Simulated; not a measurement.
# Al2As2N8, a composed functional: a self-consistent calculation at fixed positions

Program: an electronic-structure code (development build), plane waves with its own PAW datasets. The cell is a slab in vacuum. It was generated, and needn't be a real material.

## Input

Lengths are in Å, energies in eV and positions fractional. Keys for the starting density, mixing and convergence are left out.

```yaml
crystal:
  lattice:
    - [4.835371, 0.0, 0.0]
    - [-2.322041, -4.287372, 0.0]
    - [0.0, 0.0, 23.94333751]
  atoms:
    - { symbol: Al, position: [0.668922, 0.300034, 0.48085749] }
    - { symbol: Al, position: [0.33539, 0.705863, 0.64499519] }
    - { symbol: As, position: [0.062715, 0.993006, 0.45222981] }
    - { symbol: As, position: [0.692044, 0.352229, 0.61825419] }
    - { symbol: "N", position: [0.328272, 0.26521, 0.38784363] }
    - { symbol: "N", position: [0.946458, 0.585264, 0.55057032] }
    - { symbol: "N", position: [0.629298, 0.936557, 0.35500481] }
    - { symbol: "N", position: [0.260391, 0.22168, 0.52530263] }
    - { symbol: "N", position: [0.612748, 0.901131, 0.47135422] }
    - { symbol: "N", position: [0.18129, 0.22164, 0.64021409] }
    - { symbol: "N", position: [0.961968, 0.520861, 0.43192676] }
    - { symbol: "N", position: [0.597048, 0.860349, 0.57989677] }
kpoints:
  mp_grid: { grid: [4, 4, 1], shift: [0.0, 0.0, 0.0] }
magnetization:
  spin_polarized: false
scf:
  occupations: { method: methfessel_paxton, width: 0.0322 }
  lower_state_search: "off"
hamiltonian:
  pseudopotentials: { kind: paw }
  xc:
    exchange: { pbe: { weight: 1.0, kappa: 1.124, mu: 0.1734 } }
    correlation: pbe
efield:
  axis: 3
  dipole_correction: true
basis:
  ecutwfc: 420
```

## Result

- Free energy: -13758.3915 eV per cell, -1146.5326 eV per atom (its zero depends on the PAW datasets)
- Energy extrapolated to zero smearing: -13758.3910 eV per cell
- Valence electrons: 76
- k-points at the start of the run: 10
- Spin: not polarised

Electrons near each atom are the smooth valence density's integral over a sphere (radii in Å: Al 1.40, As 1.40, N 1.02). The spheres may overlap, only waves up to 11 Å⁻¹ are summed, and the values aren't ionic charges.

| Atom | Electrons |
|---|---|
| Al 1 | 3.19 |
| Al 2 | 2.09 |
| As 3 | 14.16 |
| As 4 | 13.83 |
| N 5 | 4.21 |
| N 6 | 4.41 |
| N 7 | 3.96 |
| N 8 | 4.42 |
| N 9 | 4.55 |
| N 10 | 4.37 |
| N 11 | 4.54 |
| N 12 | 4.38 |

Long-wave Fourier components of the smooth valence density, as its integral over the cell times exp(-iG·r), in electrons:

| h k l | d, Å | Re | Im |
|---|---|---|---|
| 0 0 1 | 23.943 | -63.2 | 6.04 |
| 0 0 2 | 11.972 | 32.7 | -6.64 |
| 0 0 3 | 7.981 | -1.93 | 0.51 |
| 0 0 4 | 5.986 | -14.8 | 9.01 |
| 0 0 5 | 4.789 | 14.6 | -16.7 |
| 0 1 0 | 4.287 | 7.00 | -11.5 |
| 1 0 0 | 4.252 | 3.83 | 5.32 |
| 0 1 1 | 4.220 | -0.51 | -1.08 |
| 0 1 -1 | 4.220 | -13.6 | 17.1 |
| 1 0 1 | 4.186 | -10.5 | -6.87 |
| 1 0 -1 | 4.186 | -0.30 | -0.42 |
| 1 -1 0 | 4.171 | 5.29 | -9.29 |
| 1 -1 1 | 4.109 | -0.54 | 3.80 |
| 1 -1 -1 | 4.109 | -10.3 | 12.9 |

This state isn't known to be the ground state.
